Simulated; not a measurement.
# Co2Si6V2, PBE: a self-consistent calculation at fixed positions

Program: an electronic-structure code (development build), plane waves with its own PAW datasets. The cell is a known structure type with other elements put in, then strained and with its atoms displaced. It was generated, and needn't be a real material.

## Input

Lengths are in Å, energies in eV and positions fractional. Keys for the starting density, mixing and convergence are left out.

```yaml
crystal:
  lattice:
    - [3.624048, -0.056981, -0.016732]
    - [1.9765, -10.56043, 0.043308]
    - [0.016402, 0.017549, -3.618391]
  atoms:
    - { symbol: Co, position: [0.196119, 0.583271, 0.752384] }
    - { symbol: Co, position: [0.797141, 0.406008, 0.23446] }
    - { symbol: Si, position: [0.658984, 0.693715, 0.74364] }
    - { symbol: Si, position: [0.344487, 0.307091, 0.272759] }
    - { symbol: V, position: [0.929502, 0.140708, 0.756366] }
    - { symbol: V, position: [0.075004, 0.855741, 0.261113] }
    - { symbol: Si, position: [0.333582, 0.347892, 0.753493] }
    - { symbol: Si, position: [0.665387, 0.656047, 0.25663] }
    - { symbol: Si, position: [0.518687, 0.945203, 0.737487] }
    - { symbol: Si, position: [0.470999, 0.05499, 0.245056] }
kpoints:
  mp_grid: { grid: [5, 2, 5], shift: [0.0, 0.0, 0.5] }
magnetization:
  spin_polarized: false
scf:
  occupations: { method: gaussian, width: 0.0204 }
  lower_state_search: "off"
hamiltonian:
  pseudopotentials: { kind: paw }
  xc: pbe
basis:
  ecutwfc: 420
```

## Result

- Free energy: -19879.9827 eV per cell, -1987.9983 eV per atom (its zero depends on the PAW datasets)
- Energy extrapolated to zero smearing: -19879.9819 eV per cell
- Valence electrons: 84
- k-points at the start of the run: 26
- Spin: not polarised

Electrons near each atom are the smooth valence density's integral over a sphere (radii in Å: Co 1.39, Si 1.40, V 1.40). The spheres may overlap, only waves up to 11 Å⁻¹ are summed, and the values aren't ionic charges.

| Atom | Electrons |
|---|---|
| Co 1 | 16.98 |
| Co 2 | 17.07 |
| Si 3 | 4.91 |
| Si 4 | 5.01 |
| V 5 | 11.98 |
| V 6 | 11.98 |
| Si 7 | 4.52 |
| Si 8 | 4.47 |
| Si 9 | 3.94 |
| Si 10 | 3.92 |

Long-wave Fourier components of the smooth valence density, as its integral over the cell times exp(-iG·r), in electrons:

| h k l | d, Å | Re | Im |
|---|---|---|---|
| 0 1 0 | 10.528 | -12.3 | -0.72 |
| 0 2 0 | 5.264 | 6.83 | 0.87 |
| 0 0 1 | 3.618 | 0.78 | 0.10 |
| 1 1 0 | 3.589 | 16.7 | 0.23 |
| 1 0 0 | 3.552 | 18.5 | -0.15 |
| 0 3 0 | 3.509 | -6.00 | -0.44 |
| 0 1 -1 | 3.432 | 0.07 | -1.00 |
| 0 1 1 | 3.411 | -2.80 | -1.80 |
| 1 2 0 | 3.261 | -11.4 | -1.83 |
| 1 -1 0 | 3.179 | -13.2 | 0.09 |
| 0 2 -1 | 2.996 | -36.1 | -2.01 |
| 0 2 1 | 2.968 | 37.5 | 1.92 |
| 1 3 0 | 2.790 | 11.4 | 2.75 |
| 1 -2 0 | 2.705 | 11.7 | -0.81 |

This state isn't known to be the ground state.
